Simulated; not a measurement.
# GaHGeBa, PBE: a self-consistent calculation at fixed positions

Program: an electronic-structure code (development build), plane waves with its own PAW datasets. The cell is a known structure type with other elements put in, then strained and with its atoms displaced. It was generated, and needn't be a real material.

## Input

Lengths are in Å, energies in eV and positions fractional. Keys for the starting density, mixing and convergence are left out.

```yaml
crystal:
  lattice:
    - [4.431248, -0.03947, -0.086085]
    - [-2.249806, 4.064991, 0.127563]
    - [-0.101727, 0.11533, 5.189165]
  atoms:
    - { symbol: Ga, position: [0.696375, 0.332488, 0.592085] }
    - { symbol: H, position: [0.679963, 0.324632, 0.87367] }
    - { symbol: Ge, position: [0.344997, 0.686615, 0.466577] }
    - { symbol: Ba, position: [0.027881, 0.034114, 0.000261] }
kpoints:
  mp_grid: { grid: [5, 5, 4], shift: [0.0, 0.0, 0.0] }
magnetization:
  spin_polarized: false
scf:
  occupations: { method: fermi_dirac }
  lower_state_search: "off"
hamiltonian:
  pseudopotentials: { kind: paw }
  xc: pbe
basis:
  ecutwfc: 420
```

## Result

- Free energy: -14044.8419 eV per cell, -3511.2105 eV per atom (its zero depends on the PAW datasets)
- Energy extrapolated to zero smearing: -14044.8370 eV per cell
- Valence electrons: 38
- k-points at the start of the run: 51
- Spin: not polarised

Electrons near each atom are the smooth valence density's integral over a sphere (radii in Å: Ga 1.40, H 0.66, Ge 1.40, Ba 1.40). The spheres may overlap, only waves up to 11 Å⁻¹ are summed, and the values aren't ionic charges.

| Atom | Electrons |
|---|---|
| Ga 1 | 12.23 |
| H 2 | 0.76 |
| Ge 3 | 12.80 |
| Ba 4 | 7.37 |

Long-wave Fourier components of the smooth valence density, as its integral over the cell times exp(-iG·r), in electrons:

| h k l | d, Å | Re | Im |
|---|---|---|---|
| 0 0 1 | 5.183 | -14.1 | 4.24 |
| 0 1 0 | 4.042 | -4.81 | -0.52 |
| 1 -1 0 | 3.910 | -8.30 | 1.12 |
| 1 0 0 | 3.858 | -5.09 | 0.38 |
| 0 1 1 | 3.255 | 18.4 | -5.54 |
| 1 -1 -1 | 3.207 | 7.92 | -0.01 |
| 0 1 -1 | 3.123 | 4.11 | -1.46 |
| 1 0 -1 | 3.114 | 18.3 | 1.22 |
| 1 0 1 | 3.075 | 4.27 | -0.23 |
| 1 -1 1 | 3.043 | 19.2 | -4.94 |
| 0 0 2 | 2.591 | 13.7 | -3.38 |
| 1 -2 0 | 2.319 | 17.9 | 0.25 |
| 1 1 0 | 2.286 | 17.6 | -3.63 |
| 0 1 2 | 2.225 | -11.1 | 5.53 |

This state isn't known to be the ground state.
